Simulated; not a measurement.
# P4Si2Ge4, PBE: a self-consistent calculation at fixed positions

Program: an electronic-structure code (development build), plane waves with its own PAW datasets. The cell is a known structure type with other elements put in, at an estimated volume. It was generated, and needn't be a real material.

## Input

Lengths are in Å, energies in eV and positions fractional. Keys for the starting density, mixing and convergence are left out.

```yaml
crystal:
  lattice:
    - [0.0, 0.0, 5.339214]
    - [5.998299, -3.148223, 2.669607]
    - [5.998299, 3.148223, -2.669607]
  atoms:
    - { symbol: P, position: [0.3356, 0.0173, 0.6885] }
    - { symbol: P, position: [0.6644, 0.9827, 0.3115] }
    - { symbol: P, position: [0.1644, 0.6885, 0.0173] }
    - { symbol: P, position: [0.8356, 0.3115, 0.9827] }
    - { symbol: Si, position: [0.25, 0.5, 0.5] }
    - { symbol: Si, position: [0.75, 0.5, 0.5] }
    - { symbol: Ge, position: [0.3458, 0.7452, 0.4368] }
    - { symbol: Ge, position: [0.6542, 0.2548, 0.5632] }
    - { symbol: Ge, position: [0.1542, 0.4368, 0.7452] }
    - { symbol: Ge, position: [0.8458, 0.5632, 0.2548] }
kpoints:
  mp_grid: { grid: [5, 3, 3], shift: [0.5, 0.5, 0.5] }
magnetization:
  spin_polarized: false
scf:
  occupations: { method: fermi_dirac }
  lower_state_search: "off"
hamiltonian:
  pseudopotentials: { kind: paw }
  xc: pbe
basis:
  ecutwfc: 420
```

## Result

- Free energy: -21452.6246 eV per cell, -2145.2625 eV per atom (its zero depends on the PAW datasets)
- Energy extrapolated to zero smearing: -21452.5254 eV per cell
- Valence electrons: 84
- k-points at the start of the run: 16
- Spin: not polarised

Electrons near each atom are the smooth valence density's integral over a sphere (radii in Å: P 1.39, Si 1.40, Ge 1.40). The spheres may overlap, only waves up to 11 Å⁻¹ are summed, and the values aren't ionic charges.

| Atom | Electrons |
|---|---|
| P 1 | 3.90 |
| P 2 | 3.90 |
| P 3 | 3.90 |
| P 4 | 3.90 |
| Si 5 | 5.45 |
| Si 6 | 5.45 |
| Ge 7 | 13.52 |
| Ge 8 | 13.52 |
| Ge 9 | 13.52 |
| Ge 10 | 13.52 |

Long-wave Fourier components of the smooth valence density, as its integral over the cell times exp(-iG·r), in electrons:

| h k l | d, Å | Re | Im |
|---|---|---|---|
| 0 1 1 | 5.998 | 22.4 | 0.00 |
| 0 0 1 | 5.575 | -24.5 | 0.00 |
| 0 1 0 | 5.575 | -24.5 | 0.00 |
| 0 1 2 | 3.376 | -3.75 | 0.00 |
| 0 2 1 | 3.376 | -3.75 | 0.00 |
| 1 0 -2 | 3.369 | -23.7 | 0.00 |
| 1 1 1 | 3.369 | -23.7 | 0.00 |
| 1 2 0 | 3.369 | 23.7 | 0.00 |
| 1 -1 -1 | 3.369 | 23.7 | 0.00 |
| 0 1 -1 | 3.148 | -14.9 | 0.00 |
| 0 2 2 | 2.999 | -28.3 | 0.00 |
| 0 0 2 | 2.788 | -2.69 | 0.00 |
| 0 2 0 | 2.788 | -2.69 | 0.00 |
| 2 1 -1 | 2.670 | 39.1 | 0.00 |

This state isn't known to be the ground state.
